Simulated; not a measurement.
# NiKS2O8, a composed functional: a self-consistent calculation at fixed positions

Program: an electronic-structure code (development build), plane waves with its own PAW datasets. The cell is a known structure type with other elements put in, at an estimated volume. It was generated, and needn't be a real material.

## Input

Lengths are in Å, energies in eV and positions fractional. Keys for the starting density, mixing and convergence are left out.

```yaml
crystal:
  lattice:
    - [4.1029536, 2.59353715, 0.0]
    - [4.1029536, -2.59353715, 0.0]
    - [0.67727874, 0.0, -7.90010768]
  atoms:
    - { symbol: Ni, position: [0.0, 0.0, 0.0] }
    - { symbol: K, position: [0.0, 0.0, 0.5] }
    - { symbol: S, position: [0.3701, 0.3701, 0.798] }
    - { symbol: S, position: [0.6299, 0.6299, 0.202] }
    - { symbol: O, position: [0.2371, 0.2371, 0.9374] }
    - { symbol: O, position: [0.7629, 0.7629, 0.0626] }
    - { symbol: O, position: [0.3128, 0.3128, 0.6298] }
    - { symbol: O, position: [0.6872, 0.6872, 0.3702] }
    - { symbol: O, position: [0.7066, 0.2416, 0.8193] }
    - { symbol: O, position: [0.7584, 0.2934, 0.1807] }
    - { symbol: O, position: [0.2934, 0.7584, 0.1807] }
    - { symbol: O, position: [0.2416, 0.7066, 0.8193] }
kpoints:
  mp_grid: { grid: [4, 4, 3], shift: [0.5, 0.5, 0.0] }
magnetization:
  spin_polarized: false
scf:
  occupations: { method: fermi_dirac }
  lower_state_search: "off"
hamiltonian:
  pseudopotentials: { kind: paw }
  xc: { exchange: { rpw86: 0.36, slater: 0.64 }, correlation: lda }
basis:
  ecutwfc: 420
```

## Result

- Free energy: -13639.3689 eV per cell, -1136.6141 eV per atom (its zero depends on the PAW datasets)
- Energy extrapolated to zero smearing: -13639.2880 eV per cell
- Valence electrons: 87
- k-points at the start of the run: 16
- Spin: not polarised

Electrons near each atom are the smooth valence density's integral over a sphere (radii in Å: Ni 1.38, K 1.40, S 1.32, O 0.95). The spheres may overlap, only waves up to 11 Å⁻¹ are summed, and the values aren't ionic charges.

| Atom | Electrons |
|---|---|
| Ni 1 | 17.80 |
| K 2 | 7.81 |
| S 3 | 10.06 |
| S 4 | 10.06 |
| O 5 | 5.92 |
| O 6 | 5.92 |
| O 7 | 5.92 |
| O 8 | 5.92 |
| O 9 | 5.90 |
| O 10 | 5.90 |
| O 11 | 5.90 |
| O 12 | 5.90 |

Long-wave Fourier components of the smooth valence density, as its integral over the cell times exp(-iG·r), in electrons:

| h k l | d, Å | Re | Im |
|---|---|---|---|
| 0 0 1 | 7.900 | 24.5 | 0.00 |
| 0 1 0 | 4.380 | 11.4 | 0.00 |
| 1 0 0 | 4.380 | 11.4 | 0.00 |
| 1 1 0 | 4.088 | 22.9 | 0.00 |
| 0 0 2 | 3.950 | 9.09 | 0.00 |
| 0 1 1 | 3.907 | 25.3 | 0.00 |
| 1 0 1 | 3.907 | 25.3 | 0.00 |
| 1 1 1 | 3.764 | -4.03 | 0.00 |
| 0 1 -1 | 3.758 | -5.31 | 0.00 |
| 1 0 -1 | 3.758 | -5.31 | 0.00 |
| 1 1 -1 | 3.510 | 27.3 | 0.00 |
| 0 1 2 | 3.002 | 22.9 | 0.00 |
| 1 0 2 | 3.002 | 22.9 | 0.00 |
| 1 1 2 | 2.970 | 2.43 | 0.00 |

This state isn't known to be the ground state.
